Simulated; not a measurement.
# Si4Mn4Er2, a composed functional: a self-consistent calculation at fixed positions

Program: an electronic-structure code (development build), plane waves with its own PAW datasets. The cell is a slab in vacuum. It was generated, and needn't be a real material.

## Input

Lengths are in Å, energies in eV and positions fractional. Keys for the starting density, mixing and convergence are left out.

```yaml
crystal:
  lattice:
    - [8.03405, 0.0, 0.0]
    - [0.932886, 3.766189, 0.0]
    - [0.0, 0.0, 16.414092]
  atoms:
    - { symbol: Si, position: [0.470128, 0.270242, 0.09698] }
    - { symbol: Si, position: [0.857427, 0.054667, 0.25722] }
    - { symbol: Si, position: [0.896065, 0.550285, 0.053174] }
    - { symbol: Si, position: [0.2643, 0.362251, 0.219691] }
    - { symbol: Mn, position: [0.593099, 0.706339, 0.039681], spin: 4.5 }
    - { symbol: Mn, position: [0.97557, 0.490243, 0.199906], spin: 4.5 }
    - { symbol: Mn, position: [0.778713, 0.081873, 0.117315], spin: 4.5 }
    - { symbol: Mn, position: [0.162595, 0.928369, 0.275103], spin: 4.5 }
    - { symbol: Er, position: [0.165113, 0.897012, 0.083451], spin: 3.0 }
    - { symbol: Er, position: [0.56114, 0.73596, 0.237353], spin: 3.0 }
kpoints:
  mp_grid: { grid: [3, 5, 1], shift: [0.5, 0.0, 0.0] }
magnetization:
  spin_polarized: true
scf:
  occupations: { method: fermi_dirac, width: 0.0139 }
hamiltonian:
  pseudopotentials: { kind: paw }
  xc:
    exchange: { pbe: { weight: 1.0, kappa: 0.902, mu: 0.2418 } }
    correlation: lyp
basis:
  ecutwfc: 420
```

## Result

- Free energy: -42413.6813 eV per cell, -4241.3681 eV per atom (its zero depends on the PAW datasets)
- Energy extrapolated to zero smearing: -42413.6760 eV per cell
- Valence electrons: 120
- k-points at the start of the run: 8
- Spin: collinear
- Total spin moment of the cell: about 14.8 μB

Electrons near each atom are the smooth valence density's integral over a sphere (radii in Å: Si 1.40, Mn 1.40, Er 1.40). The spheres may overlap, only waves up to 11 Å⁻¹ are summed, and the values aren't ionic charges. The spin moments are the program's own, from other spheres that don't overlap.

| Atom | Electrons | Spin moment, μB |
|---|---|---|
| Si 1 | 3.61 | -0.08 |
| Si 2 | 3.62 | -0.08 |
| Si 3 | 3.59 | -0.08 |
| Si 4 | 3.81 | -0.06 |
| Mn 5 | 14.45 | 2.88 |
| Mn 6 | 14.86 | 1.84 |
| Mn 7 | 14.76 | 1.97 |
| Mn 8 | 14.58 | 2.65 |
| Er 9 | 19.94 | 2.52 |
| Er 10 | 19.91 | 2.49 |

Long-wave Fourier components of the smooth valence density, as the integral over the cell of the density times exp(-iG·r), in electrons:

| h k l | d, Å | Re | Im |
|---|---|---|---|
| 0 0 1 | 16.414 | 55.3 | -85.7 |
| 0 0 2 | 8.207 | -23.9 | -52.2 |
| 1 0 0 | 7.798 | 4.90 | 2.71 |
| 1 0 1 | 7.044 | 0.65 | -0.03 |
| 1 0 -1 | 7.044 | 0.81 | 13.0 |
| 1 0 2 | 5.653 | 2.19 | -3.27 |
| 1 0 -2 | 5.653 | -12.9 | 10.1 |
| 0 0 3 | 5.471 | -8.06 | -0.58 |
| 1 0 3 | 4.479 | -7.93 | -12.3 |
| 1 0 -3 | 4.479 | -12.6 | -3.29 |
| 0 0 4 | 4.104 | 18.3 | -19.8 |
| 2 0 0 | 3.899 | 3.35 | -34.8 |
| 2 0 1 | 3.794 | -26.0 | -21.7 |
| 2 0 -1 | 3.794 | 18.6 | -9.94 |

This state isn't known to be the ground state. An open f shell has many self-consistent states, and a run often ends in a higher one.
